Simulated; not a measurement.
# V2O2Cl2, r2SCAN: a self-consistent calculation at fixed positions

Program: an electronic-structure code (development build), plane waves with its own PAW datasets. The cell is a known structure type with other elements put in, then strained and with its atoms displaced. It was generated, and needn't be a real material.

## Input

Lengths are in Å, energies in eV and positions fractional. Keys for the starting density, mixing and convergence are left out.

```yaml
crystal:
  lattice:
    - [3.676308, -0.068809, -7.7e-05]
    - [-0.061609, 3.342419, 0.108356]
    - [-0.000171, 0.270089, 8.298885]
  atoms:
    - { symbol: V, position: [0.264574, 0.261186, 0.124185] }
    - { symbol: V, position: [0.784242, 0.718221, 0.886488] }
    - { symbol: O, position: [0.250267, 0.778989, 0.961204] }
    - { symbol: O, position: [0.768818, 0.28377, 0.031121] }
    - { symbol: Cl, position: [0.198803, 0.738339, 0.335869] }
    - { symbol: Cl, position: [0.751915, 0.251219, 0.690269] }
kpoints:
  mp_grid: { grid: [5, 5, 2], shift: [0.0, 0.5, 0.5] }
magnetization:
  spin_polarized: true
scf:
  occupations: { method: methfessel_paxton, width: 0.0154 }
hamiltonian:
  pseudopotentials: { kind: paw }
  xc: r2scan
basis:
  ecutwfc: 500
```

## Result

- Free energy: -9145.7643 eV per cell, -1524.2940 eV per atom (its zero depends on the PAW datasets)
- Energy extrapolated to zero smearing: -9145.7643 eV per cell
- Valence electrons: 52
- k-points at the start of the run: 25
- Spin: collinear
- Total spin moment of the cell: about 4.0 μB

Electrons near each atom are the smooth valence density's integral over a sphere (radii in Å: V 1.40, O 0.95, Cl 1.28). The spheres may overlap, only waves up to 11 Å⁻¹ are summed, and the values aren't ionic charges. The spin moments are the program's own, from other spheres that don't overlap.

| Atom | Electrons | Spin moment, μB |
|---|---|---|
| V 1 | 12.31 | 1.66 |
| V 2 | 12.99 | 1.35 |
| O 3 | 5.80 | -0.04 |
| O 4 | 5.84 | -0.02 |
| Cl 5 | 6.25 | 0.00 |
| Cl 6 | 6.31 | 0.00 |

Long-wave Fourier components of the smooth valence density, as its integral over the cell times exp(-iG·r), in electrons:

| h k l | d, Å | Re | Im |
|---|---|---|---|
| 0 0 1 | 8.286 | 23.2 | 0.15 |
| 0 0 2 | 4.143 | 5.07 | 1.35 |
| 1 0 0 | 3.674 | 3.19 | 0.00 |
| 1 0 1 | 3.361 | -16.1 | 1.42 |
| 1 0 -1 | 3.357 | 17.6 | 0.13 |
| 0 1 0 | 3.335 | -2.83 | -0.15 |
| 0 1 1 | 3.166 | -8.31 | -0.39 |
| 0 1 -1 | 3.027 | 4.93 | -0.19 |
| 0 0 3 | 2.762 | 2.97 | -0.05 |
| 1 0 2 | 2.751 | -6.96 | 3.27 |
| 1 0 -2 | 2.747 | 7.29 | -2.64 |
| 0 1 2 | 2.684 | -23.2 | 1.16 |
| 0 1 -2 | 2.519 | 21.2 | 1.85 |
| 1 -1 0 | 2.517 | 0.89 | -4.81 |

This state isn't known to be the ground state.
